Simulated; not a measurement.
# AuCu3, ωPBEh: a self-consistent calculation at fixed positions

Program: an electronic-structure code (development build), plane waves with its own PAW datasets. The cell matches entry 9013496 of the Crystallography Open Database, at 1.003 times its volume per atom.

## Input

Lengths are in Å, energies in eV and positions fractional. Keys for the starting density, mixing and convergence are left out.

```yaml
crystal:
  lattice:
    - [3.74371274, 0.0, 0.0]
    - [0.0, 3.74371274, 0.0]
    - [0.0, 0.0, 3.74371274]
  atoms:
    - { symbol: Au, position: [0.0, 0.0, 0.0] }
    - { symbol: Cu, position: [0.0, 0.5, 0.5], spin: 1.0 }
    - { symbol: Cu, position: [0.5, 0.0, 0.5], spin: 1.0 }
    - { symbol: Cu, position: [0.5, 0.5, 0.0], spin: 1.0 }
kpoints:
  mp_grid: { grid: [5, 5, 5], shift: [0, 0, 0] }
magnetization:
  spin_polarized: true
scf:
  occupations: { method: gaussian, width: 0.035 }
hamiltonian:
  pseudopotentials: { kind: paw }
  xc: wpbeh
basis:
  ecutwfc: 420
```

## Result

- Free energy: -33014.3858 eV per cell, -8253.5965 eV per atom (its zero depends on the PAW datasets)
- Energy extrapolated to zero smearing: -33014.3856 eV per cell
- Valence electrons: 76
- k-points at the start of the run: 10
- Spin: collinear
- Total spin moment of the cell: about 0.5 μB

Electrons near each atom are the smooth valence density's integral over a sphere (radii in Å: Au 1.40, Cu 1.40). The spheres may overlap, only waves up to 11 Å⁻¹ are summed, and the values aren't ionic charges. The spin moments are the program's own, from other spheres that don't overlap.

| Atom | Electrons | Spin moment, μB |
|---|---|---|
| Au 1 | 17.99 | 0.10 |
| Cu 2 | 18.69 | 0.07 |
| Cu 3 | 18.69 | 0.07 |
| Cu 4 | 18.69 | 0.07 |

Long-wave Fourier components of the smooth valence density, as its integral over the cell times exp(-iG·r), in electrons:

| h k l | d, Å | Re | Im |
|---|---|---|---|
| 0 0 1 | 3.744 | -2.12 | 0.00 |
| 0 1 0 | 3.744 | -2.12 | 0.00 |
| 1 0 0 | 3.744 | -2.12 | 0.00 |
| 0 1 1 | 2.647 | -3.41 | 0.00 |
| 0 1 -1 | 2.647 | -3.41 | 0.00 |
| 1 0 1 | 2.647 | -3.41 | 0.00 |
| 1 0 -1 | 2.647 | -3.41 | 0.00 |
| 1 1 0 | 2.647 | -3.41 | 0.00 |
| 1 -1 0 | 2.647 | -3.41 | 0.00 |
| 1 1 1 | 2.161 | 44.3 | 0.00 |
| 1 1 -1 | 2.161 | 44.3 | 0.00 |
| 1 -1 1 | 2.161 | 44.3 | 0.00 |
| 1 -1 -1 | 2.161 | 44.3 | 0.00 |
| 0 0 2 | 1.872 | 38.8 | 0.00 |

This state isn't known to be the ground state.
